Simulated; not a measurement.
# HoSn2Pb2, r2SCAN: a self-consistent calculation at fixed positions

Program: an electronic-structure code (development build), plane waves with its own PAW datasets. The cell is a known structure type with other elements put in, at an estimated volume. It was generated, and needn't be a real material.

## Input

Lengths are in Å, energies in eV and positions fractional. Keys for the starting density, mixing and convergence are left out.

```yaml
crystal:
  lattice:
    - [0.0, 4.892968, 0.0]
    - [4.892968, 0.0, 0.0]
    - [2.446484, 2.446484, -5.799445]
  atoms:
    - { symbol: Ho, position: [0.0, 0.0, 0.0] }
    - { symbol: Sn, position: [0.375, 0.375, 0.25] }
    - { symbol: Sn, position: [0.625, 0.625, 0.75] }
    - { symbol: Pb, position: [0.75, 0.25, 0.5] }
    - { symbol: Pb, position: [0.25, 0.75, 0.5] }
kpoints:
  mp_grid: { grid: [4, 4, 3], shift: [0.5, 0.5, 0.5] }
magnetization:
  spin_polarized: false
scf:
  occupations: { method: fermi_dirac, width: 0.0385 }
  lower_state_search: "off"
hamiltonian:
  pseudopotentials: { kind: paw }
  xc: r2scan
basis:
  ecutwfc: 500
```

## Result

- Free energy: -47245.6604 eV per cell, -9449.1321 eV per atom (its zero depends on the PAW datasets)
- Energy extrapolated to zero smearing: -47245.5901 eV per cell
- Valence electrons: 77
- k-points at the start of the run: 16
- Spin: not polarised

Electrons near each atom are the smooth valence density's integral over a sphere (radii in Å: Ho 1.40, Sn 1.40, Pb 1.40). The spheres may overlap, only waves up to 11 Å⁻¹ are summed, and the values aren't ionic charges.

| Atom | Electrons |
|---|---|
| Ho 1 | 18.80 |
| Sn 2 | 12.42 |
| Sn 3 | 12.42 |
| Pb 4 | 12.24 |
| Pb 5 | 12.24 |

Long-wave Fourier components of the smooth valence density, as its integral over the cell times exp(-iG·r), in electrons:

| h k l | d, Å | Re | Im |
|---|---|---|---|
| 0 0 1 | 5.799 | -5.02 | 0.00 |
| 0 1 0 | 4.508 | 1.50 | 0.00 |
| 0 1 1 | 4.508 | 1.51 | 0.00 |
| 1 0 0 | 4.508 | 1.50 | 0.00 |
| 1 0 1 | 4.508 | 1.51 | 0.00 |
| 1 1 1 | 3.460 | 15.9 | 0.00 |
| 1 -1 0 | 3.460 | 15.9 | 0.00 |
| 0 1 2 | 3.034 | 25.3 | 0.00 |
| 0 1 -1 | 3.034 | 25.3 | 0.00 |
| 1 0 2 | 3.034 | 25.3 | 0.00 |
| 1 0 -1 | 3.034 | 25.3 | 0.00 |
| 1 1 0 | 2.971 | 28.3 | 0.00 |
| 1 1 2 | 2.971 | 28.3 | 0.00 |
| 1 -1 1 | 2.971 | 28.3 | 0.00 |

This state isn't known to be the ground state.
